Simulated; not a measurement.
# Sm2Cs2Se6Zn2, PBE: a self-consistent calculation at fixed positions

Program: an electronic-structure code (development build), plane waves with its own PAW datasets. The cell matches entry 4317670 of the Crystallography Open Database, at 0.977 times its volume per atom.

## Input

Lengths are in Å, energies in eV and positions fractional. Keys for the starting density, mixing and convergence are left out.

```yaml
crystal:
  lattice:
    - [4.161276, 0.0, 0.0]
    - [2.080638, -7.815975, 0.0]
    - [0.0, 0.0, -11.01669]
  atoms:
    - { symbol: Sm, position: [0.0, 0.0, 0.0] }
    - { symbol: Sm, position: [0.0, 0.0, 0.5] }
    - { symbol: Cs, position: [0.74053, 0.51894, 0.75] }
    - { symbol: Cs, position: [0.25947, 0.48106, 0.25] }
    - { symbol: Se, position: [0.37981, 0.24038, 0.93795] }
    - { symbol: Se, position: [0.62019, 0.75962, 0.43795] }
    - { symbol: Se, position: [0.62019, 0.75962, 0.06205] }
    - { symbol: Se, position: [0.37981, 0.24038, 0.56205] }
    - { symbol: Se, position: [0.05473, 0.89054, 0.75] }
    - { symbol: Se, position: [0.94527, 0.10946, 0.25] }
    - { symbol: Zn, position: [0.45985, 0.0803, 0.75] }
    - { symbol: Zn, position: [0.54015, 0.9197, 0.25] }
kpoints:
  mp_grid: { grid: [5, 3, 2], shift: [0.5, 0.5, 0.5] }
magnetization:
  spin_polarized: false
scf:
  occupations: { method: fermi_dirac }
  lower_state_search: "off"
hamiltonian:
  pseudopotentials: { kind: paw }
  xc: pbe
basis:
  ecutwfc: 420
```

## Result

- Free energy: -67290.6615 eV per cell, -5607.5551 eV per atom (its zero depends on the PAW datasets)
- Energy extrapolated to zero smearing: -67289.8599 eV per cell
- Valence electrons: 170
- k-points at the start of the run: 8
- Spin: not polarised

Electrons near each atom are the smooth valence density's integral over a sphere (radii in Å: Sm 1.40, Cs 1.40, Se 1.40, Zn 1.40). The spheres may overlap, only waves up to 11 Å⁻¹ are summed, and the values aren't ionic charges.

| Atom | Electrons |
|---|---|
| Sm 1 | 13.67 |
| Sm 2 | 13.67 |
| Cs 3 | 6.68 |
| Cs 4 | 6.68 |
| Se 5 | 15.09 |
| Se 6 | 15.09 |
| Se 7 | 15.09 |
| Se 8 | 15.09 |
| Se 9 | 15.13 |
| Se 10 | 15.13 |
| Zn 11 | 11.38 |
| Zn 12 | 11.38 |

Long-wave Fourier components of the smooth valence density, as its integral over the cell times exp(-iG·r), in electrons:

| h k l | d, Å | Re | Im |
|---|---|---|---|
| 0 1 0 | 7.816 | 60.2 | 0.00 |
| 0 1 1 | 6.375 | 12.6 | 0.00 |
| 0 1 -1 | 6.375 | -12.6 | 0.00 |
| 0 0 2 | 5.508 | 4.24 | 0.00 |
| 0 1 2 | 4.503 | -1.92 | 0.00 |
| 0 1 -2 | 4.503 | -1.92 | 0.00 |
| 1 0 0 | 4.021 | -10.5 | 0.00 |
| 1 1 0 | 4.021 | -10.5 | 0.00 |
| 0 2 0 | 3.908 | -5.00 | 0.00 |
| 1 0 1 | 3.777 | 17.3 | 0.00 |
| 1 0 -1 | 3.777 | -17.3 | 0.00 |
| 1 1 1 | 3.777 | -17.3 | 0.00 |
| 1 1 -1 | 3.777 | 17.3 | 0.00 |
| 0 2 1 | 3.683 | -4.20 | 0.00 |

This state isn't known to be the ground state.
